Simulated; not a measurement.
# Na2Ta2Ge2O10, r2SCAN: a self-consistent calculation at fixed positions

Program: an electronic-structure code (development build), plane waves with its own PAW datasets. The cell is strained, with displaced atoms. It was generated, and needn't be a real material.

## Input

Lengths are in Å, energies in eV and positions fractional. Keys for the starting density, mixing and convergence are left out.

```yaml
crystal:
  lattice:
    - [3.483053, 4.66124, -0.005268]
    - [3.508959, -4.681117, 0.08487]
    - [3.102929, 0.058873, -6.881082]
  atoms:
    - { symbol: Na, position: [0.316134, 0.665355, 0.251352] }
    - { symbol: Na, position: [0.678223, 0.32652, 0.74562] }
    - { symbol: Ta, position: [0.995359, 0.006128, 0.004767] }
    - { symbol: Ta, position: [0.014996, 0.996298, 0.500587] }
    - { symbol: Ge, position: [0.318855, 0.679982, 0.749809] }
    - { symbol: Ge, position: [0.685839, 0.327795, 0.240775] }
    - { symbol: O, position: [0.065627, 0.93574, 0.243772] }
    - { symbol: O, position: [0.936435, 0.063984, 0.748607] }
    - { symbol: O, position: [0.638438, 0.762312, 0.589412] }
    - { symbol: O, position: [0.238424, 0.365459, 0.919687] }
    - { symbol: O, position: [0.369766, 0.253013, 0.409937] }
    - { symbol: O, position: [0.7534, 0.63499, 0.090756] }
    - { symbol: O, position: [0.299511, 0.888934, 0.894764] }
    - { symbol: O, position: [0.101349, 0.696211, 0.61875] }
    - { symbol: O, position: [0.693969, 0.113492, 0.11213] }
    - { symbol: O, position: [0.899226, 0.304281, 0.384883] }
kpoints:
  mp_grid: { grid: [4, 4, 3], shift: [0.0, 0.0, 0.5] }
magnetization:
  spin_polarized: false
scf:
  occupations: { method: fermi_dirac }
  lower_state_search: "off"
hamiltonian:
  pseudopotentials: { kind: paw }
  xc: r2scan
basis:
  ecutwfc: 500
```

## Result

- Free energy: -37170.1773 eV per cell, -2323.1361 eV per atom (its zero depends on the PAW datasets)
- Energy extrapolated to zero smearing: -37170.1773 eV per cell
- Valence electrons: 132
- k-points at the start of the run: 26
- Spin: not polarised

Electrons near each atom are the smooth valence density's integral over a sphere (radii in Å: Na 1.40, Ta 1.40, Ge 1.40, O 0.95). The spheres may overlap, only waves up to 11 Å⁻¹ are summed, and the values aren't ionic charges.

| Atom | Electrons |
|---|---|
| Na 1 | 8.23 |
| Na 2 | 8.22 |
| Ta 3 | 11.43 |
| Ta 4 | 11.38 |
| Ge 5 | 14.23 |
| Ge 6 | 14.44 |
| O 7 | 5.81 |
| O 8 | 5.79 |
| O 9 | 5.75 |
| O 10 | 5.74 |
| O 11 | 5.76 |
| O 12 | 5.77 |
| O 13 | 5.72 |
| O 14 | 5.76 |
| O 15 | 5.79 |
| O 16 | 5.70 |

Long-wave Fourier components of the smooth valence density, as its integral over the cell times exp(-iG·r), in electrons:

| h k l | d, Å | Re | Im |
|---|---|---|---|
| 0 0 1 | 6.915 | 1.13 | -0.72 |
| 0 1 0 | 5.316 | 9.33 | -0.16 |
| 1 0 0 | 5.251 | 12.0 | -0.52 |
| 1 0 1 | 5.098 | 12.3 | 0.64 |
| 0 1 1 | 5.076 | -13.4 | 0.11 |
| 1 -1 0 | 4.670 | -0.49 | -0.42 |
| 1 -1 1 | 3.906 | -13.0 | 0.10 |
| 1 -1 -1 | 3.836 | 11.6 | 1.34 |
| 0 1 -1 | 3.681 | 16.6 | -1.72 |
| 1 0 -1 | 3.631 | -15.5 | 0.94 |
| 1 1 1 | 3.488 | 0.69 | -0.25 |
| 1 0 2 | 3.481 | 37.1 | -1.20 |
| 0 0 2 | 3.458 | -17.7 | -2.81 |
| 0 1 2 | 3.449 | 36.4 | -1.07 |

This state isn't known to be the ground state.
